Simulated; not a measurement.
# Rh2Ho2, PBE +U: a self-consistent calculation at fixed positions

Program: an electronic-structure code (development build), plane waves with its own PAW datasets. The cell matches entry 1523385 of the Crystallography Open Database, at 1.043 times its volume per atom.

## Input

Lengths are in Å, energies in eV and positions fractional. Keys for the starting density, mixing and convergence are left out.

```yaml
crystal:
  lattice:
    - [3.42512175, 3.42512175, 0.0]
    - [3.42512175, -3.42512175, 0.0]
    - [0.0, 0.0, 3.42512175]
  atoms:
    - { symbol: Rh, position: [0.0, 0.5, 0.5], spin: 1.0 }
    - { symbol: Rh, position: [0.5, 0.0, 0.5], spin: -1.0 }
    - { symbol: Ho, position: [0.0, 0.0, 0.0], spin: 4.0 }
    - { symbol: Ho, position: [0.5, 0.5, 0.0], spin: -4.0 }
kpoints:
  mp_grid: { grid: [4, 4, 5], shift: [0.5, 0.5, 0.0] }
magnetization:
  spin_polarized: true
scf:
  occupations: { method: fermi_dirac }
hamiltonian:
  pseudopotentials: { kind: paw }
  xc: pbe
  hubbard:
    projectors: all-electron-ortho-atomic
    sites: [{ species: Ho, l: f, u: 4.67, j: 0.55 }]
basis:
  ecutwfc: 420
```

## Result

- Free energy: -35448.1397 eV per cell, -8862.0349 eV per atom (its zero depends on the PAW datasets)
- Energy extrapolated to zero smearing: -35448.1085 eV per cell
- Valence electrons: 76
- k-points at the start of the run: 40 (the crystal's symmetry wasn't imposed)
- Spin: collinear
- Total spin moment of the cell: about 0.0 μB

Electrons near each atom are the smooth valence density's integral over a sphere (radii in Å: Rh 1.40, Ho 1.40). The spheres may overlap, only waves up to 11 Å⁻¹ are summed, and the values aren't ionic charges. The spin moments are the program's own, from other spheres that don't overlap.

| Atom | Electrons | Spin moment, μB |
|---|---|---|
| Rh 1 | 16.21 | 0.00 |
| Rh 2 | 16.21 | 0.00 |
| Ho 3 | 18.88 | 4.02 |
| Ho 4 | 18.88 | -4.02 |

Long-wave Fourier components of the smooth valence density, as its integral over the cell times exp(-iG·r), in electrons:

| h k l | d, Å | Re | Im |
|---|---|---|---|
| 0 0 1 | 3.425 | 5.39 | 0.00 |
| 1 1 0 | 3.425 | 5.38 | 0.00 |
| 1 -1 0 | 3.425 | 5.38 | 0.00 |
| 0 2 0 | 2.422 | 39.8 | 0.00 |
| 1 1 1 | 2.422 | 39.8 | 0.00 |
| 1 1 -1 | 2.422 | 39.8 | 0.00 |
| 1 -1 1 | 2.422 | 39.8 | 0.00 |
| 1 -1 -1 | 2.422 | 39.8 | 0.00 |
| 2 0 0 | 2.422 | 39.8 | 0.00 |
| 0 2 1 | 1.978 | 5.29 | 0.00 |
| 0 2 -1 | 1.978 | 5.29 | 0.00 |
| 2 0 1 | 1.978 | 5.30 | 0.00 |
| 2 0 -1 | 1.978 | 5.30 | 0.00 |
| 0 0 2 | 1.713 | 25.0 | 0.00 |

This state isn't known to be the ground state. An open f shell has many self-consistent states, and a run often ends in a higher one.
